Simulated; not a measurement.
# B2La2N2Ni2, revPBE with spin-orbit coupling: a self-consistent calculation at fixed positions

Program: an electronic-structure code (development build), plane waves with its own PAW datasets. The cell is strained, with displaced atoms. It was generated, and needn't be a real material.

## Input

Lengths are in Å, energies in eV and positions fractional. Keys for the starting density, mixing and convergence are left out.

```yaml
crystal:
  lattice:
    - [3.619983, -0.013862, 0.00859]
    - [-0.013862, 3.748332, 0.003312]
    - [0.017595, 0.006783, 7.420072]
  atoms:
    - { symbol: B, position: [0.768533, 0.750237, 0.439436] }
    - { symbol: B, position: [0.251913, 0.242908, 0.561793] }
    - { symbol: La, position: [0.255001, 0.248277, 0.171551] }
    - { symbol: La, position: [0.751482, 0.752836, 0.829126] }
    - { symbol: "N", position: [0.751372, 0.752484, 0.181152] }
    - { symbol: "N", position: [0.257476, 0.259135, 0.820895] }
    - { symbol: Ni, position: [0.758629, 0.253092, 0.503821], spin: 2, spin_axis: [0.00237, 0.00091, 1.0] }
    - { symbol: Ni, position: [0.262174, 0.759119, 0.497343], spin: 2, spin_axis: [0.00237, 0.00091, 1.0] }
kpoints:
  mp_grid: { grid: [5, 5, 3], shift: [0.5, 0.5, 0.5] }
magnetization:
  noncollinear: true
  spin_orbit: true
scf:
  occupations: { method: fermi_dirac }
hamiltonian:
  pseudopotentials: { kind: paw_fr }
  xc: revpbe
basis:
  ecutwfc: 420
```

## Result

- Free energy: -25298.9255 eV per cell, -3162.3657 eV per atom (its zero depends on the PAW datasets)
- Energy extrapolated to zero smearing: -25298.8770 eV per cell
- Valence electrons: 74
- k-points at the start of the run: 75
- Spin: spinor wavefunctions, with every site's spin moment under 0.01 μB

Electrons near each atom are the smooth valence density's integral over a sphere (radii in Å: B 1.15, La 1.40, N 1.02, Ni 1.38). The spheres may overlap, only waves up to 11 Å⁻¹ are summed, and the values aren't ionic charges.

| Atom | Electrons |
|---|---|
| B 1 | 3.41 |
| B 2 | 3.42 |
| La 3 | 8.38 |
| La 4 | 8.38 |
| N 5 | 4.75 |
| N 6 | 4.74 |
| Ni 7 | 18.81 |
| Ni 8 | 18.82 |

Long-wave Fourier components of the smooth valence density, as its integral over the cell times exp(-iG·r), in electrons:

| h k l | d, Å | Re | Im |
|---|---|---|---|
| 0 0 1 | 7.420 | -26.4 | 0.10 |
| 0 1 0 | 3.748 | 0.65 | -0.02 |
| 0 0 2 | 3.710 | 21.2 | -0.15 |
| 1 0 0 | 3.620 | -0.41 | 0.02 |
| 0 1 1 | 3.348 | -0.56 | -0.23 |
| 0 1 -1 | 3.343 | -0.69 | 0.20 |
| 1 0 1 | 3.260 | -0.90 | -0.09 |
| 1 0 -1 | 3.247 | 0.97 | 0.02 |
| 0 1 2 | 2.639 | -2.41 | -0.20 |
| 0 1 -2 | 2.634 | 3.50 | 0.11 |
| 1 -1 0 | 2.614 | -10.9 | 0.43 |
| 1 0 2 | 2.597 | -0.85 | -0.03 |
| 1 1 0 | 2.594 | 10.8 | -2.00 |
| 1 0 -2 | 2.585 | 0.66 | -0.02 |

This state isn't known to be the ground state.
